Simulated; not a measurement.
# K4Sc2F12Na2, LDA: a self-consistent calculation at fixed positions

Program: an electronic-structure code (development build), plane waves with its own PAW datasets. The cell is strained, with displaced atoms. It was generated, and needn't be a real material.

## Input

Lengths are in Å, energies in eV and positions fractional. Keys for the starting density, mixing and convergence are left out.

```yaml
crystal:
  lattice:
    - [-4.373174, 8.56175, 4.201905]
    - [4.263355, -0.013384, 4.118855]
    - [4.273101, 4.242404, -0.02313]
  atoms:
    - { symbol: K, position: [0.102349, 0.312894, 0.303242] }
    - { symbol: K, position: [0.628633, 0.882064, 0.22525] }
    - { symbol: K, position: [0.385177, 0.146601, 0.718798] }
    - { symbol: K, position: [0.862543, 0.562109, 0.779965] }
    - { symbol: Sc, position: [0.996874, 0.98313, 0.011115] }
    - { symbol: Sc, position: [0.504811, 0.497348, 0.987342] }
    - { symbol: F, position: [0.391894, 0.640523, 0.235637] }
    - { symbol: F, position: [0.904327, 0.137651, 0.185109] }
    - { symbol: F, position: [0.125164, 0.879463, 0.256816] }
    - { symbol: F, position: [0.628204, 0.369243, 0.225956] }
    - { symbol: F, position: [0.127349, 0.895195, 0.711789] }
    - { symbol: F, position: [0.624821, 0.370658, 0.79051] }
    - { symbol: F, position: [0.380305, 0.630649, 0.752436] }
    - { symbol: F, position: [0.867881, 0.147697, 0.731001] }
    - { symbol: F, position: [0.124402, 0.317783, 0.819466] }
    - { symbol: F, position: [0.5999, 0.831384, 0.777512] }
    - { symbol: F, position: [0.36465, 0.123449, 0.25888] }
    - { symbol: F, position: [0.863438, 0.621248, 0.269299] }
    - { symbol: Na, position: [0.25913, 0.714355, 0.529503] }
    - { symbol: Na, position: [0.752812, 0.241037, 0.531363] }
kpoints:
  mp_grid: { grid: [2, 4, 4], shift: [0.5, 0.0, 0.0] }
magnetization:
  spin_polarized: false
scf:
  occupations: { method: fermi_dirac }
  lower_state_search: "off"
hamiltonian:
  pseudopotentials: { kind: paw }
  xc: lda
basis:
  ecutwfc: 420
```

## Result

- Free energy: -22652.0846 eV per cell, -1132.6042 eV per atom (its zero depends on the PAW datasets)
- Energy extrapolated to zero smearing: -22652.0846 eV per cell
- Valence electrons: 160
- k-points at the start of the run: 16
- Spin: not polarised

Electrons near each atom are the smooth valence density's integral over a sphere (radii in Å: K 1.40, Sc 1.40, F 0.96, Na 1.40). The spheres may overlap, only waves up to 11 Å⁻¹ are summed, and the values aren't ionic charges.

| Atom | Electrons |
|---|---|
| K 1 | 7.83 |
| K 2 | 7.80 |
| K 3 | 7.79 |
| K 4 | 7.83 |
| Sc 5 | 10.25 |
| Sc 6 | 10.55 |
| F 7 | 6.67 |
| F 8 | 6.74 |
| F 9 | 6.65 |
| F 10 | 6.68 |
| F 11 | 6.66 |
| F 12 | 6.73 |
| F 13 | 6.70 |
| F 14 | 6.71 |
| F 15 | 6.71 |
| F 16 | 6.76 |
| F 17 | 6.67 |
| F 18 | 6.69 |
| Na 19 | 8.81 |
| Na 20 | 8.99 |

Long-wave Fourier components of the smooth valence density, as its integral over the cell times exp(-iG·r), in electrons:

| h k l | d, Å | Re | Im |
|---|---|---|---|
| 1 0 0 | 9.881 | -1.07 | 1.37 |
| 0 1 1 | 5.126 | 0.75 | -5.91 |
| 1 0 1 | 5.120 | -2.02 | 2.73 |
| 0 1 0 | 5.012 | -0.16 | -5.77 |
| 2 0 0 | 4.940 | 6.08 | 0.76 |
| 0 0 1 | 4.892 | 6.18 | 2.69 |
| 1 -1 0 | 4.875 | 4.92 | 1.13 |
| 1 1 1 | 4.856 | 4.44 | 2.79 |
| 1 -1 -1 | 4.295 | 31.1 | 6.50 |
| 2 0 1 | 4.265 | 28.8 | -7.78 |
| 1 1 0 | 4.151 | 32.2 | -12.8 |
| 2 -1 0 | 3.928 | 3.31 | -5.35 |
| 1 0 -1 | 3.895 | -1.29 | 9.33 |
| 2 1 1 | 3.857 | -5.08 | 7.58 |

This state isn't known to be the ground state.
